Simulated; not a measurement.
# Bi4Al6Se4, a composed functional: a self-consistent calculation at fixed positions

Program: an electronic-structure code (development build), plane waves with its own PAW datasets. The cell is a known structure type with other elements put in, at an estimated volume. It was generated, and needn't be a real material.

## Input

Lengths are in Å, energies in eV and positions fractional. Keys for the starting density, mixing and convergence are left out.

```yaml
crystal:
  lattice:
    - [-4.26119, 4.26119, 4.26119]
    - [4.26119, -4.26119, 4.26119]
    - [4.26119, 4.26119, -4.26119]
  atoms:
    - { symbol: Bi, position: [0.5, 0.0, 0.4864] }
    - { symbol: Bi, position: [0.0136, 0.0136, 0.0136] }
    - { symbol: Bi, position: [0.0, 0.4864, 0.5] }
    - { symbol: Bi, position: [0.4864, 0.5, 0.0] }
    - { symbol: Al, position: [0.25, 0.5367, 0.2867] }
    - { symbol: Al, position: [0.75, 0.9633, 0.2133] }
    - { symbol: Al, position: [0.2867, 0.25, 0.5367] }
    - { symbol: Al, position: [0.2133, 0.75, 0.9633] }
    - { symbol: Al, position: [0.5367, 0.2867, 0.25] }
    - { symbol: Al, position: [0.9633, 0.2133, 0.75] }
    - { symbol: Se, position: [0.9484, 0.5, 0.0] }
    - { symbol: Se, position: [0.0, 0.9484, 0.5] }
    - { symbol: Se, position: [0.5516, 0.5516, 0.5516] }
    - { symbol: Se, position: [0.5, 0.0, 0.9484] }
kpoints:
  mp_grid: { grid: [3, 3, 3], shift: [0.0, 0.0, 0.0] }
magnetization:
  spin_polarized: false
scf:
  occupations: { method: cold, width: 0.1709 }
  lower_state_search: "off"
hamiltonian:
  pseudopotentials: { kind: paw }
  xc:
    exchange: { pbe: { weight: 1.0, kappa: 1.003, mu: 0.2341 } }
    correlation: pbe
basis:
  ecutwfc: 420
```

## Result

- Free energy: -74875.0874 eV per cell, -5348.2205 eV per atom (its zero depends on the PAW datasets)
- Energy extrapolated to zero smearing: -74875.0852 eV per cell
- Valence electrons: 142
- k-points at the start of the run: 4
- Spin: not polarised

Electrons near each atom are the smooth valence density's integral over a sphere (radii in Å: Bi 1.40, Al 1.40, Se 1.40). The spheres may overlap, only waves up to 11 Å⁻¹ are summed, and the values aren't ionic charges.

| Atom | Electrons |
|---|---|
| Bi 1 | 12.99 |
| Bi 2 | 12.99 |
| Bi 3 | 12.99 |
| Bi 4 | 12.99 |
| Al 5 | 2.22 |
| Al 6 | 2.22 |
| Al 7 | 2.22 |
| Al 8 | 2.22 |
| Al 9 | 2.22 |
| Al 10 | 2.22 |
| Se 11 | 15.26 |
| Se 12 | 15.26 |
| Se 13 | 15.26 |
| Se 14 | 15.26 |

Long-wave Fourier components of the smooth valence density, as its integral over the cell times exp(-iG·r), in electrons:

| h k l | d, Å | Re | Im |
|---|---|---|---|
| 0 0 1 | 6.026 | 0.00 | 4.08 |
| 0 1 0 | 6.026 | 0.00 | 4.08 |
| 0 1 -1 | 6.026 | 0.00 | -4.08 |
| 1 0 0 | 6.026 | 0.00 | 4.08 |
| 1 0 -1 | 6.026 | 0.00 | 4.08 |
| 1 -1 0 | 6.026 | 0.00 | -4.08 |
| 1 1 -1 | 4.261 | -9.12 | 0.00 |
| 1 -1 1 | 4.261 | -9.12 | 0.00 |
| 1 -1 -1 | 4.261 | -9.12 | 0.00 |
| 0 1 1 | 3.479 | -1.73 | -6.76 |
| 0 1 -2 | 3.479 | -1.73 | -6.76 |
| 0 2 -1 | 3.479 | 1.73 | -6.76 |
| 1 0 1 | 3.479 | -1.73 | -6.76 |
| 1 0 -2 | 3.479 | 1.73 | 6.76 |

This state isn't known to be the ground state.
